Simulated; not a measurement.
# Y2O4Cu2Co, PBE: a self-consistent calculation at fixed positions

Program: an electronic-structure code (development build), plane waves with its own PAW datasets. The cell is a crystal's, with a point defect. It was generated, and needn't be a real material.

## Input

Lengths are in Å, energies in eV and positions fractional. Keys for the starting density, mixing and convergence are left out.

```yaml
crystal:
  lattice:
    - [1.772808, 3.155877, 0.000245]
    - [-1.746099, 3.140456, 0.044997]
    - [-0.144207, 0.08417, 11.514421]
  atoms:
    - { symbol: "Y", position: [0.998718, 0.958021, 0.006994] }
    - { symbol: "Y", position: [0.028399, 0.97956, 0.505731] }
    - { symbol: O, position: [0.345896, 0.328097, 0.079622] }
    - { symbol: O, position: [0.664451, 0.687419, 0.588328] }
    - { symbol: O, position: [0.347744, 0.331257, 0.409387] }
    - { symbol: O, position: [0.641898, 0.681983, 0.909081] }
    - { symbol: Cu, position: [0.335283, 0.341172, 0.24554] }
    - { symbol: Cu, position: [0.657057, 0.642102, 0.758682] }
    - { symbol: Co, position: [0.309678, 0.293655, 0.789218] }
kpoints:
  mp_grid: { grid: [6, 6, 2], shift: [0.5, 0.5, 0.0] }
magnetization:
  spin_polarized: false
scf:
  occupations: { method: fermi_dirac }
  lower_state_search: "off"
hamiltonian:
  pseudopotentials: { kind: paw }
  xc: pbe
basis:
  ecutwfc: 420
```

## Result

- Free energy: -28347.2732 eV per cell, -3149.6970 eV per atom (its zero depends on the PAW datasets)
- Energy extrapolated to zero smearing: -28347.1611 eV per cell
- Valence electrons: 101
- k-points at the start of the run: 36
- Spin: not polarised

Electrons near each atom are the smooth valence density's integral over a sphere (radii in Å: Y 1.40, O 0.95, Cu 1.40, Co 1.39). The spheres may overlap, only waves up to 11 Å⁻¹ are summed, and the values aren't ionic charges.

| Atom | Electrons |
|---|---|
| Y 1 | 9.13 |
| Y 2 | 8.98 |
| O 3 | 5.76 |
| O 4 | 5.71 |
| O 5 | 5.68 |
| O 6 | 5.75 |
| Cu 7 | 18.70 |
| Cu 8 | 20.05 |
| Co 9 | 17.14 |

Long-wave Fourier components of the smooth valence density, as its integral over the cell times exp(-iG·r), in electrons:

| h k l | d, Å | Re | Im |
|---|---|---|---|
| 0 0 1 | 11.511 | 5.70 | 16.3 |
| 0 0 2 | 5.755 | -21.2 | 7.37 |
| 0 0 3 | 3.837 | -12.5 | -10.5 |
| 1 1 0 | 3.148 | -19.5 | 8.77 |
| 1 0 0 | 3.083 | -20.0 | -13.4 |
| 0 1 0 | 3.059 | -18.0 | -10.9 |
| 1 1 1 | 3.048 | 25.2 | -5.17 |
| 1 1 -1 | 3.025 | -30.3 | 11.2 |
| 1 0 -1 | 2.989 | 18.6 | 2.98 |
| 0 1 1 | 2.978 | -21.7 | -6.48 |
| 1 0 1 | 2.967 | -22.7 | -7.24 |
| 0 1 -1 | 2.936 | 18.0 | 1.82 |
| 0 0 4 | 2.878 | 35.0 | -14.3 |
| 1 1 2 | 2.779 | 23.5 | -9.05 |

This state isn't known to be the ground state.
